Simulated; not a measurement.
# CNBOH6, BLYP: a self-consistent calculation at fixed positions

Program: an electronic-structure code (development build), plane waves with its own PAW datasets. The system is an isolated atom, molecule or cluster in a periodic box.

## Input

Lengths are in Å, energies in eV and positions fractional. Keys for the starting density, mixing and convergence are left out.

```yaml
crystal:
  lattice:
    - [12.803328, 0.0, 0.0]
    - [0.0, 15.380342, 0.0]
    - [0.0, 0.0, 13.586276]
  atoms:
    - { symbol: C, position: [0.501334911, 0.409441526, 0.463178877] }
    - { symbol: "N", position: [0.42502358, 0.460997599, 0.513602798] }
    - { symbol: B, position: [0.482158115, 0.556978436, 0.532023515] }
    - { symbol: O, position: [0.457516099, 0.622341539, 0.465861643] }
    - { symbol: H, position: [0.485495707, 0.351824134, 0.448150625] }
    - { symbol: H, position: [0.5773618, 0.404017789, 0.513560073] }
    - { symbol: H, position: [0.518326677, 0.448647469, 0.398282475] }
    - { symbol: H, position: [0.4226382, 0.433469236, 0.591400324] }
    - { symbol: H, position: [0.535641908, 0.568057795, 0.601717525] }
    - { symbol: H, position: [0.509181207, 0.648175866, 0.445543685] }
kpoints:
  mp_grid: { grid: [1, 1, 1], shift: [0.0, 0.0, 0.0] }
magnetization:
  spin_polarized: false
scf:
  occupations: { method: fixed }
  lower_state_search: "off"
hamiltonian:
  pseudopotentials: { kind: paw }
  xc: blyp
basis:
  ecutwfc: 420
```

## Result

- Free energy: -1457.7264 eV per cell, -145.7726 eV per atom (its zero depends on the PAW datasets)
- Valence electrons: 24
- k-points at the start of the run: 1
- Spin: not polarised

Electrons near each atom are the smooth valence density's integral over a sphere (radii in Å: C 1.06, N 1.02, B 1.15, O 0.95, H 0.66). The spheres may overlap, only waves up to 11 Å⁻¹ are summed, and the values aren't ionic charges.

| Atom | Electrons |
|---|---|
| C 1 | 4.83 |
| N 2 | 5.23 |
| B 3 | 3.79 |
| O 4 | 6.11 |
| H 5 | 1.11 |
| H 6 | 0.79 |
| H 7 | 0.89 |
| H 8 | 0.79 |
| H 9 | 0.81 |
| H 10 | 1.53 |

Long-wave Fourier components of the smooth valence density, as its integral over the cell times exp(-iG·r), in electrons:

| h k l | d, Å | Re | Im |
|---|---|---|---|
| 0 1 0 | 15.380 | -19.8 | 0.94 |
| 0 0 1 | 13.586 | -22.5 | -1.22 |
| 1 0 0 | 12.803 | -22.2 | -3.95 |
| 0 1 1 | 10.182 | 18.6 | -0.29 |
| 0 1 -1 | 10.182 | 18.4 | -1.52 |
| 1 1 0 | 9.840 | 18.9 | 2.37 |
| 1 -1 0 | 9.840 | 17.6 | 4.41 |
| 1 0 1 | 9.318 | 20.8 | 5.08 |
| 1 0 -1 | 9.318 | 20.9 | 2.55 |
| 1 1 1 | 7.969 | -17.9 | -3.37 |
| 1 1 -1 | 7.969 | -17.6 | -1.22 |
| 1 -1 1 | 7.969 | -16.5 | -4.54 |
| 1 -1 -1 | 7.969 | -16.5 | -3.98 |
| 0 2 0 | 7.690 | 9.75 | -0.40 |

This state isn't known to be the ground state.
